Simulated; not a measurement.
# Te2LaNa, a composed functional: a self-consistent calculation at fixed positions

Program: an electronic-structure code (development build), plane waves with its own PAW datasets. The cell is a known structure type with other elements put in, then strained and with its atoms displaced. It was generated, and needn't be a real material.

## Input

Lengths are in Å, energies in eV and positions fractional. Keys for the starting density, mixing and convergence are left out.

```yaml
crystal:
  lattice:
    - [4.276589, -0.015256, 0.040164]
    - [-2.151506, 3.690891, -0.016186]
    - [-2.068843, 1.243656, 7.79425]
  atoms:
    - { symbol: Te, position: [0.299468, 0.735734, 0.777749] }
    - { symbol: Te, position: [0.723637, 0.266126, 0.182889] }
    - { symbol: La, position: [0.062573, 0.939807, 0.988211] }
    - { symbol: Na, position: [0.458368, 0.488973, 0.485676] }
kpoints:
  mp_grid: { grid: [5, 5, 3], shift: [0.0, 0.0, 0.0] }
magnetization:
  spin_polarized: false
scf:
  occupations: { method: tetrahedron }
  lower_state_search: "off"
hamiltonian:
  pseudopotentials: { kind: paw }
  xc: { exchange: slater, correlation: pbe }
basis:
  ecutwfc: 420
```

## Result

- Free energy: -21005.7796 eV per cell, -5251.4449 eV per atom (its zero depends on the PAW datasets)
- Valence electrons: 52
- k-points at the start of the run: 38
- Spin: not polarised

Electrons near each atom are the smooth valence density's integral over a sphere (radii in Å: Te 1.40, La 1.40, Na 1.40). The spheres may overlap, only waves up to 11 Å⁻¹ are summed, and the values aren't ionic charges.

| Atom | Electrons |
|---|---|
| Te 1 | 14.31 |
| Te 2 | 14.36 |
| La 3 | 8.53 |
| Na 4 | 8.18 |

Long-wave Fourier components of the smooth valence density, as its integral over the cell times exp(-iG·r), in electrons:

| h k l | d, Å | Re | Im |
|---|---|---|---|
| 0 0 1 | 7.812 | 9.43 | 1.01 |
| 0 0 2 | 3.906 | -5.53 | -2.50 |
| 1 -1 -1 | 3.655 | -2.79 | -4.97 |
| 1 0 0 | 3.652 | -7.11 | -3.56 |
| 0 1 0 | 3.637 | -4.24 | 1.54 |
| 1 -1 0 | 3.552 | -9.69 | -0.95 |
| 0 1 1 | 3.516 | -9.25 | 0.90 |
| 1 0 -1 | 3.499 | -9.40 | 3.05 |
| 1 0 1 | 3.145 | 27.2 | 1.84 |
| 0 1 -1 | 3.115 | 28.6 | -1.19 |
| 1 -1 -2 | 3.113 | 27.1 | -9.05 |
| 1 -1 1 | 2.931 | -14.2 | -4.99 |
| 0 1 2 | 2.899 | -11.6 | -1.79 |
| 1 0 -2 | 2.873 | -9.37 | -0.48 |

This state isn't known to be the ground state.
